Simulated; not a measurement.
# SnCs2Cl6, a composed functional: a self-consistent calculation at fixed positions

Program: an electronic-structure code (development build), plane waves with its own PAW datasets. The cell is a slab in vacuum. It was generated, and needn't be a real material.

## Input

Lengths are in Å, energies in eV and positions fractional. Keys for the starting density, mixing and convergence are left out.

```yaml
crystal:
  lattice:
    - [7.004771, 0.0, 0.0]
    - [3.680226, 6.30133, 0.0]
    - [0.0, 0.0, 19.94057094]
  atoms:
    - { symbol: Sn, position: [0.140631, 0.160191, 0.49533835] }
    - { symbol: Cs, position: [0.514189, 0.474657, 0.56800648] }
    - { symbol: Cs, position: [0.835151, 0.852305, 0.4263515] }
    - { symbol: Cl, position: [0.509086, 0.980463, 0.57293274] }
    - { symbol: Cl, position: [0.321644, 0.306776, 0.43702706] }
    - { symbol: Cl, position: [0.833801, 0.309802, 0.42626663] }
    - { symbol: Cl, position: [0.985218, 0.025725, 0.57373337] }
    - { symbol: Cl, position: [0.993604, 0.470812, 0.56517226] }
    - { symbol: Cl, position: [0.329925, 0.829316, 0.43648904] }
kpoints:
  mp_grid: { grid: [3, 3, 1], shift: [0.5, 0.5, 0.0] }
magnetization:
  spin_polarized: false
scf:
  occupations: { method: gaussian, width: 0.1554 }
  lower_state_search: "off"
hamiltonian:
  pseudopotentials: { kind: paw }
  xc: { exchange: r2scan, correlation: pbesol }
efield:
  axis: 3
  dipole_correction: true
basis:
  ecutwfc: 500
```

## Result

- Free energy: -23974.4990 eV per cell, -2663.8332 eV per atom (its zero depends on the PAW datasets)
- Energy extrapolated to zero smearing: -23974.4990 eV per cell
- Valence electrons: 74
- k-points at the start of the run: 5
- Spin: not polarised

Electrons near each atom are the smooth valence density's integral over a sphere (radii in Å: Sn 1.40, Cs 1.40, Cl 1.28). The spheres may overlap, only waves up to 11 Å⁻¹ are summed, and the values aren't ionic charges.

| Atom | Electrons |
|---|---|
| Sn 1 | 12.34 |
| Cs 2 | 6.71 |
| Cs 3 | 6.70 |
| Cl 4 | 6.22 |
| Cl 5 | 6.32 |
| Cl 6 | 6.33 |
| Cl 7 | 6.29 |
| Cl 8 | 6.29 |
| Cl 9 | 6.30 |

Long-wave Fourier components of the smooth valence density, as the integral over the cell of the density times exp(-iG·r), in electrons:

| h k l | d, Å | Re | Im |
|---|---|---|---|
| 0 0 1 | 19.941 | -67.1 | -0.15 |
| 0 0 2 | 9.970 | 48.9 | 0.38 |
| 0 0 3 | 6.647 | -25.3 | -0.72 |
| 0 1 0 | 6.301 | 8.44 | -13.1 |
| 1 1 0 | 6.195 | -2.84 | -12.2 |
| 1 0 0 | 6.049 | 7.64 | -7.20 |
| 0 1 1 | 6.008 | -7.51 | 11.7 |
| 0 1 -1 | 6.008 | -8.26 | 13.5 |
| 1 1 1 | 5.916 | 3.62 | 12.2 |
| 1 1 -1 | 5.916 | 2.32 | 11.8 |
| 1 0 1 | 5.788 | -7.75 | 6.40 |
| 1 0 -1 | 5.788 | -7.04 | 8.74 |
| 0 1 2 | 5.327 | 5.94 | -9.69 |
| 0 1 -2 | 5.327 | 6.97 | -13.0 |

This state isn't known to be the ground state.
